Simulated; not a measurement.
# Ga4Cl4Te4, r2SCAN: a self-consistent calculation at fixed positions

Program: an electronic-structure code (development build), plane waves with its own PAW datasets. The cell is strained, with displaced atoms. It was generated, and needn't be a real material.

## Input

Lengths are in Å, energies in eV and positions fractional. Keys for the starting density, mixing and convergence are left out.

```yaml
crystal:
  lattice:
    - [5.887871, -0.032744, -0.012882]
    - [-0.080941, 14.168568, -0.070702]
    - [-0.008986, -0.019951, 4.154858]
  atoms:
    - { symbol: Ga, position: [0.023785, 0.317729, 0.004164] }
    - { symbol: Ga, position: [0.976419, 0.68312, 0.01124] }
    - { symbol: Ga, position: [0.526961, 0.182883, 0.488975] }
    - { symbol: Ga, position: [0.476402, 0.820239, 0.514833] }
    - { symbol: Cl, position: [0.276065, 0.427058, 0.993476] }
    - { symbol: Cl, position: [0.712527, 0.57509, 0.988708] }
    - { symbol: Cl, position: [0.756185, 0.071328, 0.506535] }
    - { symbol: Cl, position: [0.24384, 0.935199, 0.499055] }
    - { symbol: Te, position: [0.235601, 0.156194, 0.001447] }
    - { symbol: Te, position: [0.774136, 0.84392, 0.978807] }
    - { symbol: Te, position: [0.749454, 0.33713, 0.530191] }
    - { symbol: Te, position: [0.259007, 0.650329, 0.487156] }
kpoints:
  mp_grid: { grid: [3, 2, 4], shift: [0.0, 0.5, 0.0] }
magnetization:
  spin_polarized: false
scf:
  occupations: { method: fermi_dirac }
  lower_state_search: "off"
hamiltonian:
  pseudopotentials: { kind: paw }
  xc: r2scan
total_charge: -1
basis:
  ecutwfc: 500
```

## Result

- Free energy: -47477.0399 eV per cell, -3956.4200 eV per atom (its zero depends on the PAW datasets)
- Energy extrapolated to zero smearing: -47476.9644 eV per cell
- Valence electrons: 145
- k-points at the start of the run: 12
- Spin: not polarised

Electrons near each atom are the smooth valence density's integral over a sphere (radii in Å: Ga 1.40, Cl 1.28, Te 1.40). The spheres may overlap, only waves up to 11 Å⁻¹ are summed, and the values aren't ionic charges.

| Atom | Electrons |
|---|---|
| Ga 1 | 12.26 |
| Ga 2 | 12.17 |
| Ga 3 | 12.30 |
| Ga 4 | 12.15 |
| Cl 5 | 6.29 |
| Cl 6 | 6.28 |
| Cl 7 | 6.32 |
| Cl 8 | 6.29 |
| Te 9 | 14.18 |
| Te 10 | 14.18 |
| Te 11 | 14.26 |
| Te 12 | 14.16 |

Long-wave Fourier components of the smooth valence density, as its integral over the cell times exp(-iG·r), in electrons:

| h k l | d, Å | Re | Im |
|---|---|---|---|
| 0 1 0 | 14.167 | 0.50 | -0.93 |
| 0 2 0 | 7.084 | -37.6 | -0.90 |
| 1 0 0 | 5.888 | 0.64 | 0.08 |
| 1 -1 0 | 5.459 | -13.9 | 0.91 |
| 1 1 0 | 5.415 | -13.7 | 0.86 |
| 0 3 0 | 4.723 | 0.87 | 3.24 |
| 1 -2 0 | 4.553 | 22.2 | -3.81 |
| 1 2 0 | 4.503 | -26.4 | -1.02 |
| 0 0 1 | 4.155 | 0.16 | 2.68 |
| 0 1 -1 | 3.997 | -8.83 | 0.18 |
| 0 1 1 | 3.976 | -8.43 | 0.99 |
| 1 -3 0 | 3.704 | 35.1 | 1.04 |
| 1 3 0 | 3.664 | 34.5 | -0.98 |
| 0 2 -1 | 3.599 | 4.57 | 1.03 |

This state isn't known to be the ground state.
